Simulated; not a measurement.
# LuS2Rb, a composed functional: a self-consistent calculation at fixed positions

Program: an electronic-structure code (development build), plane waves with its own PAW datasets. The cell matches entry 4030790 of the Crystallography Open Database, at 0.984 times its volume per atom.

## Input

Lengths are in Å, energies in eV and positions fractional. Keys for the starting density, mixing and convergence are left out.

```yaml
crystal:
  lattice:
    - [1.984554, 3.437341, 0.0]
    - [-1.984554, 3.437341, 0.0]
    - [0.0, -2.291561, 7.570913]
  atoms:
    - { symbol: Lu, position: [0.5, 0.5, 0.5] }
    - { symbol: S, position: [0.2303, 0.2303, 0.6909] }
    - { symbol: S, position: [0.7697, 0.7697, 0.3091] }
    - { symbol: Rb, position: [0.0, 0.0, 0.0] }
kpoints:
  mp_grid: { grid: [3, 3, 1], shift: [0, 0, 0] }
magnetization:
  spin_polarized: false
scf:
  occupations: { method: fermi_dirac, width: 0.0694 }
hamiltonian:
  pseudopotentials: { kind: paw }
  xc: { exchange: pbesol, correlation: pbesol, exx: { coeff: 0.323 } }
basis:
  ecutwfc: 420
```

## Result

The hybrid ran on the mesh above. Its free energy and density were then corrected to a 5×5×3 mesh, by adding the change that a PBEsol run showed between the two meshes.

- Free energy: -19683.0934 eV per cell, -4920.7733 eV per atom (its zero depends on the PAW datasets)
- Valence electrons: 46
- k-points at the start of the run: 4
- Spin: not polarised

Electrons near each atom are the smooth valence density's integral over a sphere (radii in Å: Lu 1.40, S 1.32, Rb 1.40). The spheres may overlap, only waves up to 11 Å⁻¹ are summed, and the values aren't ionic charges.

| Atom | Electrons |
|---|---|
| Lu 1 | 22.77 |
| S 2 | 5.43 |
| S 3 | 5.43 |
| Rb 4 | 7.49 |

Long-wave Fourier components of the smooth valence density, as its integral over the cell times exp(-iG·r), in electrons:

| h k l | d, Å | Re | Im |
|---|---|---|---|
| 0 0 1 | 7.571 | -19.3 | 0.00 |
| 0 0 2 | 3.785 | 19.0 | 0.00 |
| 0 1 0 | 3.399 | -12.6 | 0.00 |
| 1 1 -1 | 3.399 | -12.6 | 0.00 |
| 1 0 0 | 3.399 | -12.6 | 0.00 |
| 1 1 0 | 3.290 | 16.6 | 0.00 |
| 0 1 -1 | 3.290 | 16.6 | 0.00 |
| 1 0 -1 | 3.290 | 16.6 | 0.00 |
| 0 1 1 | 2.941 | 25.6 | 0.00 |
| 1 1 -2 | 2.941 | 25.6 | 0.00 |
| 1 0 1 | 2.941 | 25.6 | 0.00 |
| 1 1 1 | 2.741 | -9.97 | 0.00 |
| 0 1 -2 | 2.741 | -9.96 | 0.00 |
| 1 0 -2 | 2.741 | -9.96 | 0.00 |

This state isn't known to be the ground state.
